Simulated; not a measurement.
# Ir2Sn8Li2, a composed functional: a self-consistent calculation at fixed positions

Program: an electronic-structure code (development build), plane waves with its own PAW datasets. The cell is a slab in vacuum. It was generated, and needn't be a real material.

## Input

Lengths are in Å, energies in eV and positions fractional. Keys for the starting density, mixing and convergence are left out.

```yaml
crystal:
  lattice:
    - [6.778791, 0.0, 0.0]
    - [0.040131, -6.708715, 0.0]
    - [0.0, 0.0, 21.71972394]
  atoms:
    - { symbol: Ir, position: [0.663152, 0.656322, 0.59471359] }
    - { symbol: Ir, position: [0.165844, 0.20536, 0.60865064] }
    - { symbol: Sn, position: [0.845436, 0.991713, 0.54260779] }
    - { symbol: Sn, position: [0.371147, 0.859795, 0.54427117] }
    - { symbol: Sn, position: [0.535448, 0.332033, 0.54734634] }
    - { symbol: Sn, position: [0.032846, 0.55659, 0.56296432] }
    - { symbol: Sn, position: [0.372761, 0.841624, 0.40240619] }
    - { symbol: Sn, position: [0.839683, 0.048521, 0.39134936] }
    - { symbol: Sn, position: [0.044658, 0.530983, 0.4135271] }
    - { symbol: Sn, position: [0.52051, 0.324375, 0.4033195] }
    - { symbol: Li, position: [0.175021, 0.200011, 0.47206922] }
    - { symbol: Li, position: [0.662084, 0.722525, 0.47654201] }
kpoints:
  mp_grid: { grid: [3, 3, 1], shift: [0.0, 0.5, 0.0] }
magnetization:
  spin_polarized: false
scf:
  occupations: { method: fermi_dirac }
  lower_state_search: "off"
hamiltonian:
  pseudopotentials: { kind: paw }
  xc: { exchange: r2scan, correlation: pbe }
efield:
  axis: 3
  dipole_correction: true
  amplitude: 0.135
basis:
  ecutwfc: 500
```

## Result

- Free energy: -72602.6824 eV per cell, -6050.2235 eV per atom (its zero depends on the PAW datasets)
- Energy extrapolated to zero smearing: -72602.5659 eV per cell
- Valence electrons: 152
- k-points at the start of the run: 5
- Spin: not polarised

Electrons near each atom are the smooth valence density's integral over a sphere (radii in Å: Ir 1.40, Sn 1.40, Li 1.40). The spheres may overlap, only waves up to 11 Å⁻¹ are summed, and the values aren't ionic charges.

| Atom | Electrons |
|---|---|
| Ir 1 | 15.95 |
| Ir 2 | 15.67 |
| Sn 3 | 12.13 |
| Sn 4 | 12.20 |
| Sn 5 | 12.18 |
| Sn 6 | 12.17 |
| Sn 7 | 12.10 |
| Sn 8 | 12.06 |
| Sn 9 | 12.05 |
| Sn 10 | 12.10 |
| Li 11 | 2.68 |
| Li 12 | 2.93 |

Long-wave Fourier components of the smooth valence density, as its integral over the cell times exp(-iG·r), in electrons:

| h k l | d, Å | Re | Im |
|---|---|---|---|
| 0 0 1 | 21.720 | -131 | 4.16 |
| 0 0 2 | 10.860 | 75.8 | -10.2 |
| 0 0 3 | 7.240 | -11.1 | 18.2 |
| 1 0 0 | 6.779 | -4.30 | 0.95 |
| 0 1 0 | 6.709 | -0.58 | -0.14 |
| 1 0 1 | 6.471 | 5.80 | 1.45 |
| 1 0 -1 | 6.471 | 2.95 | -3.84 |
| 0 1 1 | 6.410 | 0.15 | -6.07 |
| 0 1 -1 | 6.410 | 1.38 | 3.55 |
| 1 0 2 | 5.750 | -5.10 | -1.76 |
| 1 0 -2 | 5.750 | -3.70 | 5.29 |
| 0 1 2 | 5.707 | 1.15 | 11.1 |
| 0 1 -2 | 5.707 | -2.62 | -2.35 |
| 0 0 4 | 5.430 | -39.5 | -26.6 |

This state isn't known to be the ground state.
